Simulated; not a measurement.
# Cr8Se8, PBE: a self-consistent calculation at fixed positions

Program: an electronic-structure code (development build), plane waves with its own PAW datasets. The cell is a slab in vacuum. It was generated, and needn't be a real material.

## Input

Lengths are in Å, energies in eV and positions fractional. Keys for the starting density, mixing and convergence are left out.

```yaml
crystal:
  lattice:
    - [6.89581, 0.0, 0.0]
    - [-0.911261, 3.425969, 0.0]
    - [0.0, 0.0, 23.180259]
  atoms:
    - { symbol: Cr, position: [0.826304, 0.268876, 0.080378] }
    - { symbol: Cr, position: [0.604441, 0.613316, 0.196965] }
    - { symbol: Cr, position: [0.415573, 0.000826, 0.321088] }
    - { symbol: Cr, position: [0.180918, 0.394586, 0.448297] }
    - { symbol: Cr, position: [0.468002, 0.076997, 0.017929] }
    - { symbol: Cr, position: [0.230096, 0.455377, 0.133168] }
    - { symbol: Cr, position: [0.037364, 0.830493, 0.249619] }
    - { symbol: Cr, position: [0.806471, 0.2456, 0.376099] }
    - { symbol: Se, position: [0.152064, 0.964618, 0.066491] }
    - { symbol: Se, position: [0.938576, 0.29391, 0.196484] }
    - { symbol: Se, position: [0.687838, 0.675304, 0.317772] }
    - { symbol: Se, position: [0.474631, 0.104844, 0.430638] }
    - { symbol: Se, position: [0.58579, 0.674751, 0.095632] }
    - { symbol: Se, position: [0.36793, 0.032594, 0.225526] }
    - { symbol: Se, position: [0.186771, 0.453752, 0.323521] }
    - { symbol: Se, position: [0.956353, 0.910412, 0.451329] }
kpoints:
  mp_grid: { grid: [3, 5, 1], shift: [0.5, 0.5, 0.0] }
magnetization:
  spin_polarized: false
scf:
  occupations: { method: fermi_dirac }
  lower_state_search: "off"
hamiltonian:
  pseudopotentials: { kind: paw }
  xc: pbe
basis:
  ecutwfc: 420
```

## Result

- Free energy: -70766.1363 eV per cell, -4422.8835 eV per atom (its zero depends on the PAW datasets)
- Energy extrapolated to zero smearing: -70765.5556 eV per cell
- Valence electrons: 240
- k-points at the start of the run: 8
- Spin: not polarised

Electrons near each atom are the smooth valence density's integral over a sphere (radii in Å: Cr 1.40, Se 1.40). The spheres may overlap, only waves up to 11 Å⁻¹ are summed, and the values aren't ionic charges.

| Atom | Electrons |
|---|---|
| Cr 1 | 13.19 |
| Cr 2 | 13.33 |
| Cr 3 | 13.95 |
| Cr 4 | 13.62 |
| Cr 5 | 13.03 |
| Cr 6 | 13.47 |
| Cr 7 | 13.84 |
| Cr 8 | 13.44 |
| Se 9 | 15.23 |
| Se 10 | 15.41 |
| Se 11 | 15.30 |
| Se 12 | 15.01 |
| Se 13 | 15.36 |
| Se 14 | 15.48 |
| Se 15 | 15.34 |
| Se 16 | 15.47 |

Long-wave Fourier components of the smooth valence density, as the integral over the cell of the density times exp(-iG·r), in electrons:

| h k l | d, Å | Re | Im |
|---|---|---|---|
| 0 0 1 | 23.180 | 2.87 | -159 |
| 0 0 2 | 11.590 | -10.5 | 0.36 |
| 0 0 3 | 7.727 | 3.76 | -48.8 |
| 1 0 0 | 6.664 | -4.61 | -13.1 |
| 1 0 1 | 6.405 | -19.5 | 2.95 |
| 1 0 -1 | 6.405 | -6.41 | -1.34 |
| 0 0 4 | 5.795 | -3.36 | -3.77 |
| 1 0 2 | 5.777 | -0.30 | -2.58 |
| 1 0 -2 | 5.777 | 0.34 | -0.41 |
| 1 0 3 | 5.046 | -15.6 | 1.81 |
| 1 0 -3 | 5.046 | -23.8 | 3.59 |
| 0 0 5 | 4.636 | -5.24 | -39.8 |
| 1 0 4 | 4.373 | 4.99 | -3.72 |
| 1 0 -4 | 4.373 | 2.19 | -28.0 |

This state isn't known to be the ground state. Spin polarisation was switched off, and a magnetic state may lie much lower.
